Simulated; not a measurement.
# Y2Ge2K2S8, PBE: a self-consistent calculation at fixed positions

Program: an electronic-structure code (development build), plane waves with its own PAW datasets. The cell is strained, with displaced atoms. It was generated, and needn't be a real material.

## Input

Lengths are in Å, energies in eV and positions fractional. Keys for the starting density, mixing and convergence are left out.

```yaml
crystal:
  lattice:
    - [6.557526, 0.042204, -0.114585]
    - [0.043603, 6.526149, 0.114322]
    - [-2.871032, 0.123401, 8.506486]
  atoms:
    - { symbol: "Y", position: [0.243113, 0.479601, 0.531571] }
    - { symbol: "Y", position: [0.79183, 0.963417, 0.468676] }
    - { symbol: Ge, position: [0.753044, 0.547879, 0.663491] }
    - { symbol: Ge, position: [0.220618, 0.969956, 0.327873] }
    - { symbol: K, position: [0.272415, 0.50196, 0.050332] }
    - { symbol: K, position: [0.741356, 0.050376, 0.953978] }
    - { symbol: S, position: [0.551718, 0.549477, 0.832291] }
    - { symbol: S, position: [0.409209, 0.021376, 0.16921] }
    - { symbol: S, position: [0.016195, 0.719223, 0.706586] }
    - { symbol: S, position: [0.941577, 0.253278, 0.280149] }
    - { symbol: S, position: [0.973452, 0.267726, 0.722792] }
    - { symbol: S, position: [0.990848, 0.761966, 0.297583] }
    - { symbol: S, position: [0.559634, 0.551893, 0.430365] }
    - { symbol: S, position: [0.399058, 0.064045, 0.559743] }
kpoints:
  mp_grid: { grid: [3, 3, 2], shift: [0.5, 0.5, 0.5] }
magnetization:
  spin_polarized: false
scf:
  occupations: { method: fermi_dirac }
  lower_state_search: "off"
hamiltonian:
  pseudopotentials: { kind: paw }
  xc: pbe
basis:
  ecutwfc: 420
```

## Result

- Free energy: -26594.1646 eV per cell, -1899.5832 eV per atom (its zero depends on the PAW datasets)
- Energy extrapolated to zero smearing: -26594.1646 eV per cell
- Valence electrons: 116
- k-points at the start of the run: 9
- Spin: not polarised

Electrons near each atom are the smooth valence density's integral over a sphere (radii in Å: Y 1.40, Ge 1.40, K 1.40, S 1.32). The spheres may overlap, only waves up to 11 Å⁻¹ are summed, and the values aren't ionic charges.

| Atom | Electrons |
|---|---|
| Y 1 | 8.81 |
| Y 2 | 8.77 |
| Ge 3 | 13.85 |
| Ge 4 | 13.67 |
| K 5 | 7.81 |
| K 6 | 7.82 |
| S 7 | 5.29 |
| S 8 | 5.33 |
| S 9 | 5.65 |
| S 10 | 5.29 |
| S 11 | 5.35 |
| S 12 | 5.65 |
| S 13 | 5.58 |
| S 14 | 5.44 |

Long-wave Fourier components of the smooth valence density, as the integral over the cell of the density times exp(-iG·r), in electrons:

| h k l | d, Å | Re | Im |
|---|---|---|---|
| 0 0 1 | 8.451 | -26.1 | -0.78 |
| 0 1 0 | 6.523 | -1.37 | 4.93 |
| 1 0 0 | 6.175 | 5.70 | 0.18 |
| 1 0 -1 | 6.050 | 16.5 | 1.51 |
| 0 1 1 | 5.252 | 0.18 | -31.2 |
| 0 1 -1 | 5.080 | 0.91 | 19.3 |
| 1 1 0 | 4.538 | 2.36 | -1.85 |
| 1 -1 -1 | 4.439 | -5.78 | 8.64 |
| 1 1 -1 | 4.432 | 3.80 | 13.7 |
| 1 -1 0 | 4.432 | 5.29 | -2.61 |
| 1 0 1 | 4.338 | -26.0 | -1.64 |
| 0 0 2 | 4.226 | -1.00 | -0.22 |
| 1 0 -2 | 4.210 | -15.4 | -2.83 |
| 1 1 1 | 3.671 | 3.68 | 3.82 |

This state isn't known to be the ground state.
